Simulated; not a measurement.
# Cs3AlI6, a composed functional: a self-consistent calculation at fixed positions

Program: an electronic-structure code (development build), plane waves with its own PAW datasets. The cell is a known structure type with other elements put in, at an estimated volume. It was generated, and needn't be a real material.

## Input

Lengths are in Å, energies in eV and positions fractional. Keys for the starting density, mixing and convergence are left out.

```yaml
crystal:
  lattice:
    - [0.0, 5.777337, 5.777337]
    - [5.777337, 0.0, 5.777337]
    - [5.777337, 5.777337, 0.0]
  atoms:
    - { symbol: Cs, position: [0.75, 0.75, 0.75] }
    - { symbol: Cs, position: [0.25, 0.25, 0.25] }
    - { symbol: Cs, position: [0.0, 0.0, 0.0] }
    - { symbol: Al, position: [0.5, 0.5, 0.5] }
    - { symbol: I, position: [0.3067, 0.6933, 0.6933] }
    - { symbol: I, position: [0.6933, 0.3067, 0.6933] }
    - { symbol: I, position: [0.6933, 0.3067, 0.3067] }
    - { symbol: I, position: [0.3067, 0.6933, 0.3067] }
    - { symbol: I, position: [0.6933, 0.6933, 0.3067] }
    - { symbol: I, position: [0.3067, 0.3067, 0.6933] }
kpoints:
  mp_grid: { grid: [2, 2, 2], shift: [0, 0, 0] }
magnetization:
  spin_polarized: false
scf:
  occupations: { method: gaussian, width: 0.0768 }
hamiltonian:
  pseudopotentials: { kind: paw }
  xc: { exchange: pbesol, correlation: pbesol, exx: { coeff: 0.362 } }
basis:
  ecutwfc: 420
```

## Result

The hybrid ran on the mesh above. Its free energy and density were then corrected to a 3×3×3 mesh, by adding the change that a PBEsol run showed between the two meshes.

- Free energy: -62235.3954 eV per cell, -6223.5395 eV per atom (its zero depends on the PAW datasets)
- Valence electrons: 132
- k-points at the start of the run: 3
- Spin: not polarised

Electrons near each atom are the smooth valence density's integral over a sphere (radii in Å: Cs 1.40, Al 1.40, I 1.40). The spheres may overlap, only waves up to 11 Å⁻¹ are summed, and the values aren't ionic charges.

| Atom | Electrons |
|---|---|
| Cs 1 | 6.67 |
| Cs 2 | 6.67 |
| Cs 3 | 6.71 |
| Al 4 | 4.57 |
| I 5 | 15.42 |
| I 6 | 15.42 |
| I 7 | 15.42 |
| I 8 | 15.42 |
| I 9 | 15.42 |
| I 10 | 15.42 |

Long-wave Fourier components of the smooth valence density, as its integral over the cell times exp(-iG·r), in electrons:

| h k l | d, Å | Re | Im |
|---|---|---|---|
| 0 1 0 | 6.671 | -26.9 | 0.00 |
| 1 0 0 | 6.671 | -26.9 | 0.00 |
| 0 0 1 | 6.671 | -26.9 | 0.00 |
| 1 1 1 | 6.671 | -26.9 | 0.00 |
| 0 1 1 | 5.777 | 31.7 | 0.00 |
| 1 0 1 | 5.777 | 31.7 | 0.00 |
| 1 1 0 | 5.777 | 31.7 | 0.00 |
| 1 -1 0 | 4.085 | 2.37 | 0.00 |
| 0 1 -1 | 4.085 | 2.37 | 0.00 |
| 1 0 -1 | 4.085 | 2.37 | 0.00 |
| 1 2 1 | 4.085 | 2.37 | 0.00 |
| 2 1 1 | 4.085 | 2.37 | 0.00 |
| 1 1 2 | 4.085 | 2.37 | 0.00 |
| 0 1 2 | 3.484 | 7.10 | 0.00 |

This state isn't known to be the ground state.
